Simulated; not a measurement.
# OH, HSE06: a self-consistent calculation at fixed positions

Program: an electronic-structure code (development build), plane waves with its own PAW datasets. The system is an isolated atom, molecule or cluster in a periodic box.

## Input

Lengths are in Å, energies in eV and positions fractional. Keys for the starting density, mixing and convergence are left out.

```yaml
crystal:
  lattice:
    - [7.626667, 0.0, 0.0]
    - [0.0, 8.225747, 0.0]
    - [0.0, 0.0, 7.698824]
  atoms:
    - { symbol: O, position: [0.531124256, 0.448691905, 0.529729957], spin: 1.0 }
    - { symbol: H, position: [0.468875744, 0.551308095, 0.470270043] }
kpoints:
  mp_grid: { grid: [1, 1, 1], shift: [0, 0, 0] }
magnetization:
  spin_polarized: true
scf:
  occupations: { method: fermi_dirac }
hamiltonian:
  pseudopotentials: { kind: paw }
  xc: hse06
basis:
  ecutwfc: 420
```

## Result

- Free energy: -579.9862 eV per cell, -289.9931 eV per atom (its zero depends on the PAW datasets)
- Energy extrapolated to zero smearing: -579.9862 eV per cell
- Valence electrons: 7
- k-points at the start of the run: 1
- Spin: collinear
- Total spin moment of the cell: about 1.0 μB

Electrons near each atom are the smooth valence density's integral over a sphere (radii in Å: O 0.95, H 0.66). The spheres may overlap, only waves up to 11 Å⁻¹ are summed, and the values aren't ionic charges. The spin moments are the program's own, from other spheres that don't overlap.

| Atom | Electrons | Spin moment, μB |
|---|---|---|
| O 1 | 5.42 | 0.40 |
| H 2 | 0.82 | -0.01 |

Long-wave Fourier components of the smooth valence density, as its integral over the cell times exp(-iG·r), in electrons:

| h k l | d, Å | Re | Im |
|---|---|---|---|
| 0 1 0 | 8.226 | -6.29 | -1.70 |
| 0 0 1 | 7.699 | -6.49 | 0.99 |
| 1 0 0 | 7.627 | -6.45 | 1.03 |
| 0 1 1 | 5.621 | 6.19 | 0.68 |
| 0 1 -1 | 5.621 | 5.50 | 2.48 |
| 1 1 0 | 5.593 | 6.15 | 0.63 |
| 1 -1 0 | 5.593 | 5.47 | -2.51 |
| 1 0 1 | 5.418 | 5.73 | -1.86 |
| 1 0 -1 | 5.418 | 6.27 | -0.04 |
| 1 1 1 | 4.525 | -5.79 | 0.28 |
| 1 1 -1 | 4.525 | -5.66 | -1.48 |
| 1 -1 1 | 4.525 | -4.53 | 3.08 |
| 1 -1 -1 | 4.525 | -5.66 | 1.57 |
| 0 2 0 | 4.113 | 4.55 | 2.75 |

This state isn't known to be the ground state.
